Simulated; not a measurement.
# Cl4Zn4, a composed functional: a self-consistent calculation at fixed positions

Program: an electronic-structure code (development build), plane waves with its own PAW datasets. The cell is a known structure type with other elements put in, then strained and with its atoms displaced. It was generated, and needn't be a real material.

## Input

Lengths are in Å, energies in eV and positions fractional. Keys for the starting density, mixing and convergence are left out.

```yaml
crystal:
  lattice:
    - [4.071712, 0.013465, 0.007681]
    - [0.013465, 4.110906, -0.053578]
    - [0.021716, -0.15148, 11.451603]
  atoms:
    - { symbol: Cl, position: [0.239709, 0.314878, 0.157333] }
    - { symbol: Cl, position: [0.251183, 0.221716, 0.667334] }
    - { symbol: Cl, position: [0.733134, 0.753977, 0.345624] }
    - { symbol: Cl, position: [0.760569, 0.790692, 0.828609] }
    - { symbol: Zn, position: [0.000854, 0.05199, 0.005049] }
    - { symbol: Zn, position: [0.526166, 0.929901, 0.478359] }
    - { symbol: Zn, position: [0.459304, 0.48996, 0.993634] }
    - { symbol: Zn, position: [0.976675, 0.48707, 0.507885] }
kpoints:
  mp_grid: { grid: [3, 3, 1], shift: [0, 0, 0] }
magnetization:
  spin_polarized: false
scf:
  occupations: { method: fermi_dirac }
hamiltonian:
  pseudopotentials: { kind: paw }
  xc:
    exchange: hjs_pbesol
    correlation: pbesol
    exx: { coeff: 0.194, omega: 0.268 }
basis:
  ecutwfc: 420
```

## Result

The hybrid ran on the mesh above. Its free energy and density were then corrected to a 5×5×2 mesh, by adding the change that a PBEsol run showed between the two meshes.

- Free energy: -17418.3333 eV per cell, -2177.2917 eV per atom (its zero depends on the PAW datasets)
- Valence electrons: 76
- k-points at the start of the run: 5
- Spin: not polarised

Electrons near each atom are the smooth valence density's integral over a sphere (radii in Å: Cl 1.28, Zn 1.40). The spheres may overlap, only waves up to 11 Å⁻¹ are summed, and the values aren't ionic charges.

| Atom | Electrons |
|---|---|
| Cl 1 | 6.28 |
| Cl 2 | 6.13 |
| Cl 3 | 6.53 |
| Cl 4 | 6.13 |
| Zn 5 | 11.10 |
| Zn 6 | 11.67 |
| Zn 7 | 11.11 |
| Zn 8 | 11.07 |

Long-wave Fourier components of the smooth valence density, as its integral over the cell times exp(-iG·r), in electrons:

| h k l | d, Å | Re | Im |
|---|---|---|---|
| 0 0 1 | 11.449 | -0.14 | -0.20 |
| 0 0 2 | 5.724 | 31.2 | 1.89 |
| 0 1 0 | 4.110 | -1.15 | -0.12 |
| 1 0 0 | 4.072 | 0.43 | 0.46 |
| 0 1 -1 | 3.901 | -1.19 | -8.38 |
| 1 0 1 | 3.841 | 0.87 | -4.48 |
| 0 1 1 | 3.836 | 0.36 | -6.52 |
| 1 0 -1 | 3.832 | 0.64 | -7.40 |
| 0 0 3 | 3.816 | 0.72 | -4.36 |
| 0 1 -2 | 3.381 | 13.4 | -4.26 |
| 1 0 2 | 3.324 | -13.8 | -4.44 |
| 1 0 -2 | 3.312 | 14.9 | 5.21 |
| 0 1 2 | 3.298 | -16.9 | 2.94 |
| 1 1 0 | 2.902 | -13.2 | -2.85 |

This state isn't known to be the ground state.
